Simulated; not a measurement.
# Ba3Cd2As4, HSE06: a self-consistent calculation at fixed positions

Program: an electronic-structure code (development build), plane waves with its own PAW datasets. The cell matches entry 1562726 of the Crystallography Open Database, at 1.007 times its volume per atom.

## Input

Lengths are in Å, energies in eV and positions fractional. Keys for the starting density, mixing and convergence are left out.

```yaml
crystal:
  lattice:
    - [0.0, 4.617715, 0.0]
    - [8.563258, -2.308858, 0.0]
    - [2.779017, 0.0, -6.771894]
  atoms:
    - { symbol: Ba, position: [0.14204, 0.28408, 0.42266] }
    - { symbol: Ba, position: [0.85796, 0.71592, 0.57734] }
    - { symbol: Ba, position: [0.0, 0.0, 0.0] }
    - { symbol: Cd, position: [0.33048, 0.66096, 0.97133] }
    - { symbol: Cd, position: [0.66952, 0.33904, 0.02867] }
    - { symbol: As, position: [0.20742, 0.41484, 0.80824] }
    - { symbol: As, position: [0.79258, 0.58516, 0.19176] }
    - { symbol: As, position: [0.49436, 0.98872, 0.67463] }
    - { symbol: As, position: [0.50564, 0.01128, 0.32537] }
kpoints:
  mp_grid: { grid: [3, 1, 2], shift: [0, 0, 0] }
magnetization:
  spin_polarized: false
scf:
  occupations: { method: methfessel_paxton, width: 0.0943 }
hamiltonian:
  pseudopotentials: { kind: paw }
  xc: hse06
basis:
  ecutwfc: 420
```

## Result

The hybrid ran on the mesh above. Its free energy and density were then corrected to a 4×3×3 mesh, by adding the change that a PBE run showed between the two meshes.

- Free energy: -53817.0591 eV per cell, -5979.6732 eV per atom (its zero depends on the PAW datasets)
- Valence electrons: 130
- k-points at the start of the run: 4
- Spin: not polarised

Electrons near each atom are the smooth valence density's integral over a sphere (radii in Å: Ba 1.40, Cd 1.40, As 1.40). The spheres may overlap, only waves up to 11 Å⁻¹ are summed, and the values aren't ionic charges.

| Atom | Electrons |
|---|---|
| Ba 1 | 7.35 |
| Ba 2 | 7.35 |
| Ba 3 | 7.37 |
| Cd 4 | 18.75 |
| Cd 5 | 18.75 |
| As 6 | 14.07 |
| As 7 | 14.07 |
| As 8 | 14.09 |
| As 9 | 14.09 |

Long-wave Fourier components of the smooth valence density, as its integral over the cell times exp(-iG·r), in electrons:

| h k l | d, Å | Re | Im |
|---|---|---|---|
| 0 1 0 | 7.922 | -11.3 | 0.00 |
| 0 0 1 | 6.772 | 27.2 | 0.00 |
| 0 1 1 | 6.511 | -30.6 | 0.00 |
| 1 0 0 | 4.433 | -20.8 | 0.00 |
| 1 -1 0 | 4.433 | -20.8 | 0.00 |
| 0 1 -1 | 4.390 | -28.2 | 0.00 |
| 0 2 1 | 4.180 | -22.1 | 0.00 |
| 0 2 0 | 3.961 | 16.7 | 0.00 |
| 1 0 1 | 3.904 | 20.8 | 0.00 |
| 1 -1 -1 | 3.904 | 20.8 | 0.00 |
| 0 1 2 | 3.655 | -3.03 | 0.00 |
| 1 0 -1 | 3.541 | -24.6 | 0.00 |
| 1 -1 1 | 3.541 | -24.6 | 0.00 |
| 1 1 0 | 3.476 | -11.7 | 0.00 |

This state isn't known to be the ground state.
